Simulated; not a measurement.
# ZnAg, a composed functional: a self-consistent calculation at fixed positions

Program: an electronic-structure code (development build), plane waves with its own PAW datasets. The cell matches entry 9008800 of the Crystallography Open Database, at 0.955 times its volume per atom.

## Input

Lengths are in Å, energies in eV and positions fractional. Keys for the starting density, mixing and convergence are left out.

```yaml
crystal:
  lattice:
    - [3.107962, 0.0, 0.0]
    - [0.0, 3.107962, 0.0]
    - [0.0, 0.0, 3.107962]
  atoms:
    - { symbol: Zn, position: [0.5, 0.5, 0.5] }
    - { symbol: Ag, position: [0.0, 0.0, 0.0] }
kpoints:
  mp_grid: { grid: [6, 6, 6], shift: [0.5, 0.5, 0.5] }
magnetization:
  spin_polarized: false
scf:
  occupations: { method: cold, width: 0.0126 }
  lower_state_search: "off"
hamiltonian:
  pseudopotentials: { kind: paw }
  xc: { exchange: b88, correlation: lyp }
basis:
  ecutwfc: 420
```

## Result

- Free energy: -10934.0637 eV per cell, -5467.0319 eV per atom (its zero depends on the PAW datasets)
- Energy extrapolated to zero smearing: -10934.0637 eV per cell
- Valence electrons: 31
- k-points at the start of the run: 10
- Spin: not polarised

Electrons near each atom are the smooth valence density's integral over a sphere (radii in Å: Zn 1.40, Ag 1.40). The spheres may overlap, only waves up to 11 Å⁻¹ are summed, and the values aren't ionic charges.

| Atom | Electrons |
|---|---|
| Zn 1 | 11.42 |
| Ag 2 | 18.17 |

Long-wave Fourier components of the smooth valence density, as its integral over the cell times exp(-iG·r), in electrons:

| h k l | d, Å | Re | Im |
|---|---|---|---|
| 0 0 1 | 3.108 | 4.35 | 0.00 |
| 0 1 0 | 3.108 | 4.35 | 0.00 |
| 1 0 0 | 3.108 | 4.35 | 0.00 |
| 0 1 1 | 2.198 | 16.3 | 0.00 |
| 0 1 -1 | 2.198 | 16.3 | 0.00 |
| 1 0 1 | 2.198 | 16.3 | 0.00 |
| 1 0 -1 | 2.198 | 16.3 | 0.00 |
| 1 1 0 | 2.198 | 16.3 | 0.00 |
| 1 -1 0 | 2.198 | 16.3 | 0.00 |
| 1 1 1 | 1.794 | 1.28 | 0.00 |
| 1 1 -1 | 1.794 | 1.28 | 0.00 |
| 1 -1 1 | 1.794 | 1.28 | 0.00 |
| 1 -1 -1 | 1.794 | 1.28 | 0.00 |
| 0 0 2 | 1.554 | 10.5 | 0.00 |

This state isn't known to be the ground state.
